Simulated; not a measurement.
# Ni3S4Sb4, r2SCAN +U: a self-consistent calculation at fixed positions

Program: an electronic-structure code (development build), plane waves with its own PAW datasets. The cell is a crystal's, with a point defect. It was generated, and needn't be a real material.

## Input

Lengths are in Å, energies in eV and positions fractional. Keys for the starting density, mixing and convergence are left out.

```yaml
crystal:
  lattice:
    - [6.019389, -0.05665, -0.006807]
    - [-0.05665, 6.127207, -0.012434]
    - [-0.006807, -0.012434, 5.95516]
  atoms:
    - { symbol: Ni, position: [0.970243, 0.985891, 0.924197], spin: 2.0 }
    - { symbol: Ni, position: [0.545445, 0.017313, 0.48466], spin: 2.0 }
    - { symbol: Ni, position: [0.512513, 0.510432, 0.98392], spin: 2.0 }
    - { symbol: S, position: [0.411966, 0.405688, 0.419394], spin: 0.0 }
    - { symbol: S, position: [0.126475, 0.592016, 0.93802], spin: 0.0 }
    - { symbol: S, position: [0.933918, 0.159705, 0.587559], spin: 0.0 }
    - { symbol: S, position: [0.567226, 0.888685, 0.098308], spin: 0.0 }
    - { symbol: Sb, position: [0.624469, 0.658726, 0.593327], spin: 0.0 }
    - { symbol: Sb, position: [0.889535, 0.37052, 0.120489], spin: 0.0 }
    - { symbol: Sb, position: [0.175089, 0.857736, 0.384292], spin: 0.0 }
    - { symbol: Sb, position: [0.370088, 0.098377, 0.83903], spin: 0.0 }
kpoints:
  mp_grid: { grid: [3, 3, 3], shift: [0.0, 0.5, 0.5] }
magnetization:
  spin_polarized: true
scf:
  occupations: { method: fermi_dirac, width: 0.0138 }
hamiltonian:
  pseudopotentials: { kind: paw }
  xc: r2scan
  hubbard:
    projectors: all-electron-ortho-atomic
    sites: [{ species: Ni, l: d, u: 4.9, j: 0.94 }]
basis:
  ecutwfc: 500
```

## Result

- Free energy: -47150.7824 eV per cell, -4286.4348 eV per atom (its zero depends on the PAW datasets)
- Energy extrapolated to zero smearing: -47150.7813 eV per cell
- Valence electrons: 138
- k-points at the start of the run: 14
- Spin: collinear
- Total spin moment of the cell: about 1.9 μB

Electrons near each atom are the smooth valence density's integral over a sphere (radii in Å: Ni 1.38, S 1.32, Sb 1.40). The spheres may overlap, only waves up to 11 Å⁻¹ are summed, and the values aren't ionic charges. The spin moments are the program's own, from other spheres that don't overlap.

| Atom | Electrons | Spin moment, μB |
|---|---|---|
| Ni 1 | 17.43 | 1.20 |
| Ni 2 | 18.02 | 0.11 |
| Ni 3 | 17.51 | 1.19 |
| S 4 | 5.43 | 0.00 |
| S 5 | 5.49 | 0.01 |
| S 6 | 5.32 | -0.04 |
| S 7 | 5.47 | 0.01 |
| Sb 8 | 13.30 | -0.03 |
| Sb 9 | 13.21 | -0.06 |
| Sb 10 | 12.96 | -0.01 |
| Sb 11 | 13.24 | -0.05 |

Long-wave Fourier components of the smooth valence density, as its integral over the cell times exp(-iG·r), in electrons:

| h k l | d, Å | Re | Im |
|---|---|---|---|
| 0 1 0 | 6.126 | 17.4 | 3.63 |
| 1 0 0 | 6.019 | -19.1 | 3.51 |
| 0 0 1 | 5.955 | 10.5 | 7.58 |
| 1 -1 0 | 4.334 | 8.19 | -5.18 |
| 0 1 -1 | 4.279 | -18.5 | -19.5 |
| 0 1 1 | 4.261 | -16.5 | -2.15 |
| 1 1 0 | 4.254 | 13.0 | -14.3 |
| 1 0 -1 | 4.238 | 17.4 | 6.81 |
| 1 0 1 | 4.228 | 17.4 | -6.23 |
| 1 -1 1 | 3.506 | 22.5 | 20.9 |
| 1 -1 -1 | 3.502 | 20.0 | -22.0 |
| 1 1 -1 | 3.469 | 23.9 | 2.25 |
| 1 1 1 | 3.454 | 20.9 | -5.63 |
| 0 2 0 | 3.063 | 39.0 | -1.10 |

This state isn't known to be the ground state.
